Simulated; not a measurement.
# Be5Se, B3LYP: a self-consistent calculation at fixed positions

Program: an electronic-structure code (development build), plane waves with its own PAW datasets. The cell is a known structure type with other elements put in, then strained and with its atoms displaced. It was generated, and needn't be a real material.

## Input

Lengths are in Å, energies in eV and positions fractional. Keys for the starting density, mixing and convergence are left out.

```yaml
crystal:
  lattice:
    - [-0.02864, 3.155791, 3.104533]
    - [3.123359, -0.016481, 3.092374]
    - [3.170713, 3.190987, -0.063836]
  atoms:
    - { symbol: Be, position: [0.616186, 0.647011, 0.631119] }
    - { symbol: Be, position: [0.105152, 0.62131, 0.631487] }
    - { symbol: Be, position: [0.595847, 0.635909, 0.136841] }
    - { symbol: Be, position: [0.646898, 0.117754, 0.631369] }
    - { symbol: Se, position: [0.999995, 0.99968, 0.986091] }
    - { symbol: Be, position: [0.26335, 0.227741, 0.256282] }
kpoints:
  mp_grid: { grid: [3, 3, 3], shift: [0, 0, 0] }
magnetization:
  spin_polarized: false
scf:
  occupations: { method: gaussian, width: 0.0161 }
hamiltonian:
  pseudopotentials: { kind: paw }
  xc: b3lyp
basis:
  ecutwfc: 420
```

## Result

The hybrid ran on the mesh above. Its free energy and density were then corrected to a 5×5×5 mesh, by adding the change that a BLYP run showed between the two meshes.

- Free energy: -5941.9165 eV per cell, -990.3194 eV per atom (its zero depends on the PAW datasets)
- Valence electrons: 26
- k-points at the start of the run: 14
- Spin: not polarised

Electrons near each atom are the smooth valence density's integral over a sphere (radii in Å: Be 1.31, Se 1.40). The spheres may overlap, only waves up to 11 Å⁻¹ are summed, and the values aren't ionic charges.

| Atom | Electrons |
|---|---|
| Be 1 | 2.14 |
| Be 2 | 2.12 |
| Be 3 | 2.08 |
| Be 4 | 2.15 |
| Se 5 | 15.15 |
| Be 6 | 1.72 |

Long-wave Fourier components of the smooth valence density, as its integral over the cell times exp(-iG·r), in electrons:

| h k l | d, Å | Re | Im |
|---|---|---|---|
| 0 0 1 | 3.703 | 10.8 | 1.53 |
| 1 0 0 | 3.648 | 10.7 | 0.44 |
| 0 1 0 | 3.629 | 11.1 | 0.61 |
| 1 1 1 | 3.603 | 10.8 | 0.56 |
| 1 0 1 | 3.181 | 10.3 | 1.07 |
| 0 1 1 | 3.161 | 10.5 | 0.93 |
| 1 1 0 | 3.129 | 10.5 | -0.01 |
| 1 0 -1 | 2.251 | 9.00 | -0.87 |
| 0 1 -1 | 2.249 | 8.95 | -0.75 |
| 1 1 2 | 2.248 | 8.90 | 1.58 |
| 1 -1 0 | 2.236 | 8.95 | 0.04 |
| 2 1 1 | 2.213 | 8.84 | 0.73 |
| 1 2 1 | 2.197 | 8.72 | 0.88 |
| 1 0 2 | 1.930 | 7.45 | 1.19 |

This state isn't known to be the ground state.
